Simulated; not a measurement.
# TmInNi4, PBE +U: a self-consistent calculation at fixed positions

Program: an electronic-structure code (development build), plane waves with its own PAW datasets. The cell is strained, with displaced atoms. It was generated, and needn't be a real material.

## Input

Lengths are in Å, energies in eV and positions fractional. Keys for the starting density, mixing and convergence are left out.

```yaml
crystal:
  lattice:
    - [0.051005, 3.453108, 3.540505]
    - [3.381192, -0.021426, 3.612936]
    - [3.298477, 3.442824, 0.061289]
  atoms:
    - { symbol: Tm, position: [0.740889, 0.777611, 0.715722], spin: 2.0 }
    - { symbol: In, position: [0.003127, 0.987708, 0.016824] }
    - { symbol: Ni, position: [0.332923, 0.324772, 0.417449], spin: -2.0 }
    - { symbol: Ni, position: [0.873711, 0.359828, 0.354896], spin: 2.0 }
    - { symbol: Ni, position: [0.373145, 0.366068, 0.900795], spin: -2.0 }
    - { symbol: Ni, position: [0.371626, 0.906628, 0.365192], spin: 2.0 }
kpoints:
  mp_grid: { grid: [5, 5, 5], shift: [0.5, 0.0, 0.0] }
magnetization:
  spin_polarized: true
scf:
  occupations: { method: methfessel_paxton, width: 0.2263 }
hamiltonian:
  pseudopotentials: { kind: paw }
  xc: pbe
  hubbard:
    projectors: all-electron-ortho-atomic
    sites:
      - { species: Ni, l: d, u_eff: 5.46 }
      - { species: Tm, l: f, u_eff: 4.16 }
basis:
  ecutwfc: 420
```

## Result

- Free energy: -41858.2891 eV per cell, -6976.3815 eV per atom (its zero depends on the PAW datasets)
- Energy extrapolated to zero smearing: -41858.2844 eV per cell
- Valence electrons: 108
- k-points at the start of the run: 63
- Spin: collinear
- Total spin moment of the cell: about 1.7 μB

Electrons near each atom are the smooth valence density's integral over a sphere (radii in Å: Tm 1.40, In 1.40, Ni 1.38). The spheres may overlap, only waves up to 11 Å⁻¹ are summed, and the values aren't ionic charges. The spin moments are the program's own, from other spheres that don't overlap.

| Atom | Electrons | Spin moment, μB |
|---|---|---|
| Tm 1 | 21.11 | 1.62 |
| In 2 | 11.72 | 0.00 |
| Ni 3 | 18.30 | -0.08 |
| Ni 4 | 17.94 | 0.88 |
| Ni 5 | 17.93 | -0.86 |
| Ni 6 | 18.25 | 0.11 |

Long-wave Fourier components of the smooth valence density, as its integral over the cell times exp(-iG·r), in electrons:

| h k l | d, Å | Re | Im |
|---|---|---|---|
| 0 1 0 | 4.035 | -1.56 | -9.75 |
| 1 1 1 | 4.002 | -7.42 | 6.37 |
| 1 0 0 | 3.923 | -9.94 | -6.54 |
| 0 0 1 | 3.906 | -15.0 | -5.55 |
| 1 1 0 | 3.544 | -18.6 | 0.38 |
| 1 0 1 | 3.459 | -9.30 | -5.18 |
| 0 1 1 | 3.312 | -15.7 | -1.09 |
| 0 1 -1 | 2.479 | 17.5 | 2.82 |
| 2 1 1 | 2.472 | 22.0 | -10.1 |
| 1 2 1 | 2.468 | 22.1 | -0.83 |
| 1 -1 0 | 2.403 | 19.3 | -0.23 |
| 1 1 2 | 2.381 | 18.2 | 9.22 |
| 1 0 -1 | 2.374 | 17.8 | 3.34 |
| 1 2 0 | 2.146 | 16.7 | -20.8 |

A later search on this cell and these settings reached a lower state, so the state above isn't the ground state. An open f shell has many self-consistent states, and a run often ends in a higher one.
